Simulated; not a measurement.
# Ta4In2Sb4, HSE06: a self-consistent calculation at fixed positions

Program: an electronic-structure code (development build), plane waves with its own PAW datasets. The cell is a known structure type with other elements put in, then strained and with its atoms displaced. It was generated, and needn't be a real material.

## Input

Lengths are in Å, energies in eV and positions fractional. Keys for the starting density, mixing and convergence are left out.

```yaml
crystal:
  lattice:
    - [7.411865, 0.228532, -0.01004]
    - [0.228532, 7.162478, 0.025709]
    - [-0.005761, 0.014751, 4.14826]
  atoms:
    - { symbol: Ta, position: [0.15957, 0.682085, 0.526794] }
    - { symbol: Ta, position: [0.308671, 0.166098, 0.494758] }
    - { symbol: Ta, position: [0.835656, 0.324569, 0.524713] }
    - { symbol: Ta, position: [0.663144, 0.829719, 0.505232] }
    - { symbol: In, position: [0.986576, 0.017755, 0.04537] }
    - { symbol: In, position: [0.4994, 0.511539, 0.977153] }
    - { symbol: Sb, position: [0.402314, 0.874204, 0.003131] }
    - { symbol: Sb, position: [0.104137, 0.387027, 0.00179] }
    - { symbol: Sb, position: [0.61782, 0.116476, 0.008918] }
    - { symbol: Sb, position: [0.893516, 0.629445, 0.014016] }
kpoints:
  mp_grid: { grid: [1, 2, 3], shift: [0, 0, 0] }
magnetization:
  spin_polarized: false
scf:
  occupations: { method: fermi_dirac }
hamiltonian:
  pseudopotentials: { kind: paw }
  xc: hse06
basis:
  ecutwfc: 420
```

## Result

The hybrid ran on the mesh above. Its free energy and density were then corrected to a 3×3×4 mesh, by adding the change that a PBE run showed between the two meshes.

- Free energy: -76877.4306 eV per cell, -7687.7431 eV per atom (its zero depends on the PAW datasets)
- Valence electrons: 138
- k-points at the start of the run: 4
- Spin: not polarised

Electrons near each atom are the smooth valence density's integral over a sphere (radii in Å: Ta 1.40, In 1.40, Sb 1.40). The spheres may overlap, only waves up to 11 Å⁻¹ are summed, and the values aren't ionic charges.

| Atom | Electrons |
|---|---|
| Ta 1 | 10.91 |
| Ta 2 | 10.88 |
| Ta 3 | 10.92 |
| Ta 4 | 11.01 |
| In 5 | 11.53 |
| In 6 | 11.50 |
| Sb 7 | 13.52 |
| Sb 8 | 13.63 |
| Sb 9 | 13.46 |
| Sb 10 | 13.61 |

Long-wave Fourier components of the smooth valence density, as its integral over the cell times exp(-iG·r), in electrons:

| h k l | d, Å | Re | Im |
|---|---|---|---|
| 1 0 0 | 7.401 | 2.21 | 1.71 |
| 0 1 0 | 7.152 | 1.33 | 1.48 |
| 1 1 0 | 5.312 | -15.6 | -1.98 |
| 1 -1 0 | 4.989 | -15.2 | 4.98 |
| 0 0 1 | 4.148 | 27.5 | -0.37 |
| 2 0 0 | 3.700 | 10.4 | -0.93 |
| 1 0 -1 | 3.623 | -1.91 | 4.80 |
| 1 0 1 | 3.614 | -0.79 | -0.34 |
| 0 1 1 | 3.600 | -1.88 | -4.05 |
| 0 1 -1 | 3.577 | -0.66 | 5.30 |
| 0 2 0 | 3.576 | 1.36 | -2.98 |
| 2 1 0 | 3.374 | -6.06 | 3.79 |
| 1 2 0 | 3.302 | 1.62 | -1.83 |
| 1 1 1 | 3.275 | 1.38 | 2.85 |

This state isn't known to be the ground state.
